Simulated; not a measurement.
# SeO2Yb2, a composed functional: a self-consistent calculation at fixed positions

Program: an electronic-structure code (development build), plane waves with its own PAW datasets. The cell is disordered. It was generated, and needn't be a real material.

## Input

Lengths are in Å, energies in eV and positions fractional. Keys for the starting density, mixing and convergence are left out.

```yaml
crystal:
  lattice:
    - [4.49882, 0.680048, 0.352589]
    - [-0.809685, 4.57425, 0.040008]
    - [0.934072, 0.421107, 4.439554]
  atoms:
    - { symbol: Se, position: [0.612118, 0.142874, 0.521006] }
    - { symbol: O, position: [0.124133, 0.131186, 0.665725] }
    - { symbol: O, position: [0.518199, 0.832319, 0.162817] }
    - { symbol: Yb, position: [0.261159, 0.299454, 0.113769] }
    - { symbol: Yb, position: [0.885717, 0.639537, 0.696742] }
kpoints:
  mp_grid: { grid: [4, 4, 4], shift: [0.0, 0.0, 0.0] }
magnetization:
  spin_polarized: false
scf:
  occupations: { method: fermi_dirac }
  lower_state_search: standard
hamiltonian:
  pseudopotentials: { kind: paw }
  xc: { exchange: r2scan, correlation: pbesol }
basis:
  ecutwfc: 500
```

## Result

- Free energy: -34260.9252 eV per cell, -6852.1850 eV per atom (its zero depends on the PAW datasets)
- Energy extrapolated to zero smearing: -34260.8265 eV per cell
- Valence electrons: 76
- k-points at the start of the run: 36
- Spin: not polarised

Electrons near each atom are the smooth valence density's integral over a sphere (radii in Å: Se 1.40, O 0.95, Yb 1.40). The spheres may overlap, only waves up to 11 Å⁻¹ are summed, and the values aren't ionic charges.

| Atom | Electrons |
|---|---|
| Se 1 | 15.15 |
| O 2 | 5.62 |
| O 3 | 5.54 |
| Yb 4 | 22.04 |
| Yb 5 | 22.00 |

Long-wave Fourier components of the smooth valence density, as its integral over the cell times exp(-iG·r), in electrons:

| h k l | d, Å | Re | Im |
|---|---|---|---|
| 0 1 0 | 4.631 | -4.03 | -13.4 |
| 1 0 0 | 4.361 | 1.60 | -1.08 |
| 0 0 1 | 4.347 | -4.56 | 7.36 |
| 1 0 1 | 3.663 | -21.6 | -3.53 |
| 0 1 1 | 3.293 | -23.3 | -9.18 |
| 1 -1 0 | 3.249 | 8.80 | -10.6 |
| 1 1 0 | 3.106 | -34.5 | 11.6 |
| 0 1 -1 | 3.059 | 7.59 | 1.18 |
| 1 1 1 | 2.908 | -7.02 | -9.66 |
| 1 -1 1 | 2.839 | 39.8 | 6.15 |
| 1 0 -1 | 2.707 | 16.9 | -36.7 |
| 1 -1 -1 | 2.416 | -2.17 | 16.2 |
| 0 2 0 | 2.316 | -17.8 | -14.4 |
| 1 1 -1 | 2.265 | -7.11 | -2.47 |

This state isn't known to be the ground state.
